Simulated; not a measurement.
# Rh2O4, r2SCAN +U with spin-orbit coupling: a self-consistent calculation at fixed positions

Program: an electronic-structure code (development build), plane waves with its own PAW datasets. The cell is a known structure type with other elements put in, at an estimated volume. It was generated, and needn't be a real material.

## Input

Lengths are in Å, energies in eV and positions fractional. Keys for the starting density, mixing and convergence are left out.

```yaml
crystal:
  lattice:
    - [4.53297118, 0.0, 0.0]
    - [0.0, 4.53297118, 0.0]
    - [0.0, 0.0, 2.97975621]
  atoms:
    - { symbol: Rh, position: [0.0, 0.0, 0.0] }
    - { symbol: Rh, position: [0.5, 0.5, 0.5] }
    - { symbol: O, position: [0.304, 0.304, 0.0] }
    - { symbol: O, position: [0.696, 0.696, 0.0] }
    - { symbol: O, position: [0.804, 0.196, 0.5] }
    - { symbol: O, position: [0.196, 0.804, 0.5] }
kpoints:
  mp_grid: { grid: [4, 4, 6], shift: [0.0, 0.0, 0.0] }
magnetization:
  noncollinear: true
  spin_orbit: true
scf:
  occupations: { method: fermi_dirac, width: 0.0164 }
hamiltonian:
  pseudopotentials: { kind: paw_fr }
  xc: r2scan
  hubbard:
    projectors: all-electron-ortho-atomic
    sites: [{ species: Rh, l: d, u_eff: 1.96 }]
basis:
  ecutwfc: 500
```

## Result

- Free energy: -15083.3385 eV per cell, -2513.8898 eV per atom (its zero depends on the PAW datasets)
- Energy extrapolated to zero smearing: -15083.3370 eV per cell
- Valence electrons: 58
- k-points at the start of the run: 24
- Spin: spinor wavefunctions, with every site's spin moment under 0.01 μB

Electrons near each atom are the smooth valence density's integral over a sphere (radii in Å: Rh 1.40, O 0.95). The spheres may overlap, only waves up to 11 Å⁻¹ are summed, and the values aren't ionic charges.

| Atom | Electrons |
|---|---|
| Rh 1 | 17.12 |
| Rh 2 | 17.12 |
| O 3 | 5.76 |
| O 4 | 5.76 |
| O 5 | 5.76 |
| O 6 | 5.76 |

Eigenvalues of the Hubbard occupation matrices (spin and orbital together):

- Rh 1 4d: 0.44 0.44 0.46 0.46 0.84 0.84 0.91 0.91 0.98 0.98
- Rh 2 4d: 0.44 0.44 0.46 0.46 0.84 0.84 0.91 0.91 0.98 0.98

Long-wave Fourier components of the smooth valence density, as its integral over the cell times exp(-iG·r), in electrons:

| h k l | d, Å | Re | Im |
|---|---|---|---|
| 1 1 0 | 3.205 | 24.0 | 0.00 |
| 1 -1 0 | 3.205 | 24.0 | 0.00 |
| 0 1 1 | 2.490 | 12.5 | 0.00 |
| 0 1 -1 | 2.490 | 12.5 | 0.00 |
| 1 0 1 | 2.490 | 12.5 | 0.00 |
| 1 0 -1 | 2.490 | 12.5 | 0.00 |
| 0 2 0 | 2.267 | 5.05 | 0.00 |
| 2 0 0 | 2.267 | 5.05 | 0.00 |
| 1 1 1 | 2.182 | -11.9 | 0.00 |
| 1 1 -1 | 2.182 | -11.9 | 0.00 |
| 1 -1 1 | 2.182 | 11.9 | 0.00 |
| 1 -1 -1 | 2.182 | 11.9 | 0.00 |
| 1 2 0 | 2.027 | 7.29 | 0.00 |
| 1 -2 0 | 2.027 | -7.29 | 0.00 |

A later search on this cell and these settings reached a state 14 meV per atom lower, so the state above isn't the ground state.
